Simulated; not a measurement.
# Li2Mn4, HSE06: a self-consistent calculation at fixed positions

Program: an electronic-structure code (development build), plane waves with its own PAW datasets. The cell is a known structure type with other elements put in, at an estimated volume. It was generated, and needn't be a real material.

## Input

Lengths are in Å, energies in eV and positions fractional. Keys for the starting density, mixing and convergence are left out.

```yaml
crystal:
  lattice:
    - [0.0, 3.36454259, 3.36454259]
    - [3.36454259, 0.0, 3.36454259]
    - [3.36454259, 3.36454259, 0.0]
  atoms:
    - { symbol: Li, position: [0.0, 0.0, 0.0], spin: 0.0 }
    - { symbol: Li, position: [0.25, 0.25, 0.25], spin: 0.0 }
    - { symbol: Mn, position: [0.625, 0.625, 0.625], spin: 4.5 }
    - { symbol: Mn, position: [0.125, 0.625, 0.625], spin: 4.5 }
    - { symbol: Mn, position: [0.625, 0.625, 0.125], spin: 4.5 }
    - { symbol: Mn, position: [0.625, 0.125, 0.625], spin: 4.5 }
kpoints:
  mp_grid: { grid: [5, 5, 5], shift: [0, 0, 0] }
magnetization:
  spin_polarized: true
scf:
  occupations: { method: gaussian, width: 0.0247 }
hamiltonian:
  pseudopotentials: { kind: paw }
  xc: hse06
basis:
  ecutwfc: 420
```

## Result

- Free energy: -15997.0656 eV per cell, -2666.1776 eV per atom (its zero depends on the PAW datasets)
- Energy extrapolated to zero smearing: -15997.0654 eV per cell
- Valence electrons: 66
- k-points at the start of the run: 10
- Spin: collinear
- Total spin moment of the cell: about 0.2 μB

Electrons near each atom are the smooth valence density's integral over a sphere (radii in Å: Li 1.40, Mn 1.40). The spheres may overlap, only waves up to 11 Å⁻¹ are summed, and the values aren't ionic charges. The spin moments are the program's own, from other spheres that don't overlap.

| Atom | Electrons | Spin moment, μB |
|---|---|---|
| Li 1 | 3.07 | 0.01 |
| Li 2 | 3.07 | 0.01 |
| Mn 3 | 14.84 | -3.41 |
| Mn 4 | 14.84 | -3.41 |
| Mn 5 | 14.83 | 3.48 |
| Mn 6 | 14.83 | 3.48 |

Long-wave Fourier components of the smooth valence density, as its integral over the cell times exp(-iG·r), in electrons:

| h k l | d, Å | Re | Im |
|---|---|---|---|
| 0 0 1 | 3.885 | -14.6 | 14.6 |
| 0 1 0 | 3.885 | -14.6 | 14.6 |
| 1 0 0 | 3.885 | -14.6 | 14.6 |
| 1 1 1 | 3.885 | -14.6 | -14.6 |
| 0 1 1 | 3.365 | 0.00 | -0.02 |
| 0 1 -1 | 2.379 | 3.59 | 0.00 |
| 1 0 -1 | 2.379 | 3.39 | 0.00 |
| 1 1 2 | 2.379 | 3.39 | 0.00 |
| 1 2 1 | 2.379 | 3.39 | 0.00 |
| 1 -1 0 | 2.379 | 3.39 | 0.00 |
| 2 1 1 | 2.379 | 3.64 | 0.00 |
| 0 1 2 | 2.029 | 12.2 | 12.2 |
| 0 2 1 | 2.029 | 12.2 | 12.2 |
| 1 0 2 | 2.029 | 12.2 | 12.2 |

This state isn't known to be the ground state.
